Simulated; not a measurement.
# Cu10Al10, r2SCAN: a self-consistent calculation at fixed positions

Program: an electronic-structure code (development build), plane waves with its own PAW datasets. The cell is a crystal's, with a point defect. It was generated, and needn't be a real material.

## Input

Lengths are in Å, energies in eV and positions fractional. Keys for the starting density, mixing and convergence are left out.

```yaml
crystal:
  lattice:
    - [-0.230049, 8.152162, -0.087844]
    - [2.065346, -2.035474, -5.591621]
    - [-5.884202, 2.207088, -0.014652]
  atoms:
    - { symbol: Cu, position: [0.021489, 0.018013, 0.99971] }
    - { symbol: Cu, position: [0.4843, 0.021059, 0.020821] }
    - { symbol: Cu, position: [0.149616, 0.234112, 0.728948] }
    - { symbol: Cu, position: [0.631417, 0.207288, 0.658149] }
    - { symbol: Al, position: [0.377476, 0.733192, 0.289013] }
    - { symbol: Cu, position: [0.823605, 0.770637, 0.297713] }
    - { symbol: Cu, position: [0.052583, 0.794897, 0.560847] }
    - { symbol: Cu, position: [0.52861, 0.791952, 0.559245] }
    - { symbol: Cu, position: [0.429807, 0.221638, 0.449878] }
    - { symbol: Cu, position: [0.966996, 0.215655, 0.438854] }
    - { symbol: Al, position: [0.249114, 0.493493, 0.530822] }
    - { symbol: Al, position: [0.75246, 0.530773, 0.525765] }
    - { symbol: Cu, position: [0.074258, 0.509505, 0.164042] }
    - { symbol: Al, position: [0.551872, 0.452991, 0.154582] }
    - { symbol: Al, position: [0.414008, 0.551983, 0.842005] }
    - { symbol: Al, position: [0.935026, 0.527997, 0.840749] }
    - { symbol: Al, position: [0.189795, 0.955686, 0.203237] }
    - { symbol: Al, position: [0.669868, 0.977642, 0.237435] }
    - { symbol: Al, position: [0.313925, 0.018323, 0.740497] }
    - { symbol: Al, position: [0.817875, 0.002267, 0.761678] }
kpoints:
  mp_grid: { grid: [3, 3, 4], shift: [0.5, 0.5, 0.0] }
magnetization:
  spin_polarized: false
scf:
  occupations: { method: fermi_dirac }
  lower_state_search: "off"
hamiltonian:
  pseudopotentials: { kind: paw }
  xc: r2scan
basis:
  ecutwfc: 500
```

## Result

- Free energy: -71715.8753 eV per cell, -3585.7938 eV per atom (its zero depends on the PAW datasets)
- Energy extrapolated to zero smearing: -71715.8006 eV per cell
- Valence electrons: 220
- k-points at the start of the run: 19
- Spin: not polarised

Electrons near each atom are the smooth valence density's integral over a sphere (radii in Å: Cu 1.40, Al 1.40). The spheres may overlap, only waves up to 11 Å⁻¹ are summed, and the values aren't ionic charges.

| Atom | Electrons |
|---|---|
| Cu 1 | 18.98 |
| Cu 2 | 19.06 |
| Cu 3 | 19.26 |
| Cu 4 | 19.04 |
| Al 5 | 2.90 |
| Cu 6 | 19.01 |
| Cu 7 | 19.04 |
| Cu 8 | 19.30 |
| Cu 9 | 19.18 |
| Cu 10 | 18.87 |
| Al 11 | 2.68 |
| Al 12 | 2.34 |
| Cu 13 | 18.62 |
| Al 14 | 2.37 |
| Al 15 | 2.32 |
| Al 16 | 2.13 |
| Al 17 | 2.43 |
| Al 18 | 2.51 |
| Al 19 | 2.74 |
| Al 20 | 2.31 |

Long-wave Fourier components of the smooth valence density, as its integral over the cell times exp(-iG·r), in electrons:

| h k l | d, Å | Re | Im |
|---|---|---|---|
| 1 0 0 | 7.406 | 19.3 | -5.46 |
| 0 1 0 | 5.610 | 40.1 | -17.6 |
| 0 0 1 | 5.476 | -38.7 | -0.60 |
| 1 0 1 | 5.152 | 20.8 | -27.8 |
| 1 -1 1 | 5.131 | -7.93 | 3.16 |
| 1 -1 0 | 4.964 | 2.97 | -1.13 |
| 0 1 -1 | 4.817 | -17.0 | -12.1 |
| 1 1 0 | 4.102 | -30.3 | 13.0 |
| 1 0 -1 | 3.908 | -0.35 | 5.69 |
| 2 -1 1 | 3.798 | 81.2 | 35.0 |
| 2 0 0 | 3.703 | 73.8 | -26.7 |
| 2 0 1 | 3.570 | 31.5 | -9.63 |
| 1 1 -1 | 3.437 | -17.7 | -26.3 |
| 2 -1 0 | 3.413 | 38.3 | 10.2 |

This state isn't known to be the ground state.
